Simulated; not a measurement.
# Zn12Eu4, r2SCAN: a self-consistent calculation at fixed positions

Program: an electronic-structure code (development build), plane waves with its own PAW datasets. The cell is a known structure type with other elements put in, then strained and with its atoms displaced. It was generated, and needn't be a real material.

## Input

Lengths are in Å, energies in eV and positions fractional. Keys for the starting density, mixing and convergence are left out.

```yaml
crystal:
  lattice:
    - [6.955824, 0.167436, 0.13116]
    - [0.109908, 4.66766, 0.001247]
    - [0.196936, 0.002852, 10.791338]
  atoms:
    - { symbol: Zn, position: [0.223341, 0.243901, 0.031642] }
    - { symbol: Zn, position: [0.262105, 0.75415, 0.528349] }
    - { symbol: Zn, position: [0.70909, 0.241406, 0.46148] }
    - { symbol: Zn, position: [0.80762, 0.765221, 0.94632] }
    - { symbol: Zn, position: [0.944844, 0.242869, 0.864862] }
    - { symbol: Zn, position: [0.505507, 0.736391, 0.3797] }
    - { symbol: Zn, position: [0.441167, 0.271495, 0.63978] }
    - { symbol: Zn, position: [0.028624, 0.711725, 0.158507] }
    - { symbol: Eu, position: [0.265663, 0.258242, 0.323838] }
    - { symbol: Eu, position: [0.217507, 0.741221, 0.829843] }
    - { symbol: Eu, position: [0.753626, 0.290092, 0.179472] }
    - { symbol: Eu, position: [0.713882, 0.758481, 0.663251] }
    - { symbol: Zn, position: [0.537147, 0.262697, 0.894526] }
    - { symbol: Zn, position: [0.957664, 0.742791, 0.393241] }
    - { symbol: Zn, position: [0.01519, 0.229217, 0.600815] }
    - { symbol: Zn, position: [0.460188, 0.728556, 0.097908] }
kpoints:
  mp_grid: { grid: [3, 4, 2], shift: [0.0, 0.5, 0.5] }
magnetization:
  spin_polarized: false
scf:
  occupations: { method: fermi_dirac }
  lower_state_search: standard
hamiltonian:
  pseudopotentials: { kind: paw }
  xc: r2scan
basis:
  ecutwfc: 500
```

## Result

- Free energy: -75001.9367 eV per cell, -4687.6210 eV per atom (its zero depends on the PAW datasets)
- Energy extrapolated to zero smearing: -75001.6129 eV per cell
- Valence electrons: 212
- k-points at the start of the run: 12
- Spin: not polarised

Electrons near each atom are the smooth valence density's integral over a sphere (radii in Å: Zn 1.40, Eu 1.40). The spheres may overlap, only waves up to 11 Å⁻¹ are summed, and the values aren't ionic charges.

| Atom | Electrons |
|---|---|
| Zn 1 | 11.18 |
| Zn 2 | 11.31 |
| Zn 3 | 11.21 |
| Zn 4 | 11.20 |
| Zn 5 | 11.22 |
| Zn 6 | 11.30 |
| Zn 7 | 11.17 |
| Zn 8 | 11.19 |
| Eu 9 | 14.70 |
| Eu 10 | 14.68 |
| Eu 11 | 14.66 |
| Eu 12 | 14.67 |
| Zn 13 | 11.08 |
| Zn 14 | 11.16 |
| Zn 15 | 11.08 |
| Zn 16 | 11.04 |

Long-wave Fourier components of the smooth valence density, as its integral over the cell times exp(-iG·r), in electrons:

| h k l | d, Å | Re | Im |
|---|---|---|---|
| 0 0 1 | 10.786 | -2.96 | -0.19 |
| 1 0 0 | 6.946 | 0.81 | -1.06 |
| 1 0 1 | 5.941 | 3.53 | 0.09 |
| 1 0 -1 | 5.744 | 8.11 | 0.08 |
| 0 0 2 | 5.393 | 11.4 | 5.03 |
| 0 1 0 | 4.664 | -7.32 | 0.16 |
| 1 0 2 | 4.338 | 3.40 | 2.18 |
| 0 1 -1 | 4.282 | -4.39 | -9.18 |
| 0 1 1 | 4.279 | -1.88 | 4.28 |
| 1 0 -2 | 4.185 | -8.39 | -4.18 |
| 1 1 0 | 3.960 | 5.47 | 4.05 |
| 1 -1 0 | 3.789 | 0.46 | -2.83 |
| 1 1 1 | 3.742 | -5.64 | 3.03 |
| 1 1 -1 | 3.693 | -2.56 | -0.35 |

This state isn't known to be the ground state.
